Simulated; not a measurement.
# IrP, LC-ωPBE: a self-consistent calculation at fixed positions

Program: an electronic-structure code (development build), plane waves with its own PAW datasets. The cell is a known structure type with other elements put in, at an estimated volume. It was generated, and needn't be a real material.

## Input

Lengths are in Å, energies in eV and positions fractional. Keys for the starting density, mixing and convergence are left out.

```yaml
crystal:
  lattice:
    - [2.9690252, 0.0, 0.0]
    - [0.0, 2.9690252, 0.0]
    - [0.0, 0.0, 2.9690252]
  atoms:
    - { symbol: Ir, position: [0.5, 0.5, 0.5], spin: 1.0 }
    - { symbol: P, position: [0.0, 0.0, 0.0] }
kpoints:
  mp_grid: { grid: [6, 6, 6], shift: [0, 0, 0] }
magnetization:
  spin_polarized: true
scf:
  occupations: { method: fermi_dirac }
hamiltonian:
  pseudopotentials: { kind: paw }
  xc: lc_wpbe
basis:
  ecutwfc: 420
```

## Result

- Free energy: -12680.2060 eV per cell, -6340.1030 eV per atom (its zero depends on the PAW datasets)
- Energy extrapolated to zero smearing: -12680.2036 eV per cell
- Valence electrons: 22
- k-points at the start of the run: 20
- Spin: collinear
- Total spin moment of the cell: about 1.0 μB

Electrons near each atom are the smooth valence density's integral over a sphere (radii in Å: Ir 1.40, P 1.39). The spheres may overlap, only waves up to 11 Å⁻¹ are summed, and the values aren't ionic charges. The spin moments are the program's own, from other spheres that don't overlap.

| Atom | Electrons | Spin moment, μB |
|---|---|---|
| Ir 1 | 16.19 | 0.93 |
| P 2 | 4.98 | 0.09 |

Long-wave Fourier components of the smooth valence density, as its integral over the cell times exp(-iG·r), in electrons:

| h k l | d, Å | Re | Im |
|---|---|---|---|
| 0 0 1 | 2.969 | -8.15 | 0.00 |
| 0 1 0 | 2.969 | -8.15 | 0.00 |
| 1 0 0 | 2.969 | -8.15 | 0.00 |
| 0 1 1 | 2.099 | 6.60 | 0.00 |
| 0 1 -1 | 2.099 | 6.60 | 0.00 |
| 1 0 1 | 2.099 | 6.60 | 0.00 |
| 1 0 -1 | 2.099 | 6.60 | 0.00 |
| 1 1 0 | 2.099 | 6.60 | 0.00 |
| 1 -1 0 | 2.099 | 6.60 | 0.00 |
| 1 1 1 | 1.714 | -4.14 | 0.00 |
| 1 1 -1 | 1.714 | -4.14 | 0.00 |
| 1 -1 1 | 1.714 | -4.14 | 0.00 |
| 1 -1 -1 | 1.714 | -4.14 | 0.00 |
| 0 0 2 | 1.484 | 2.54 | 0.00 |

This state isn't known to be the ground state.
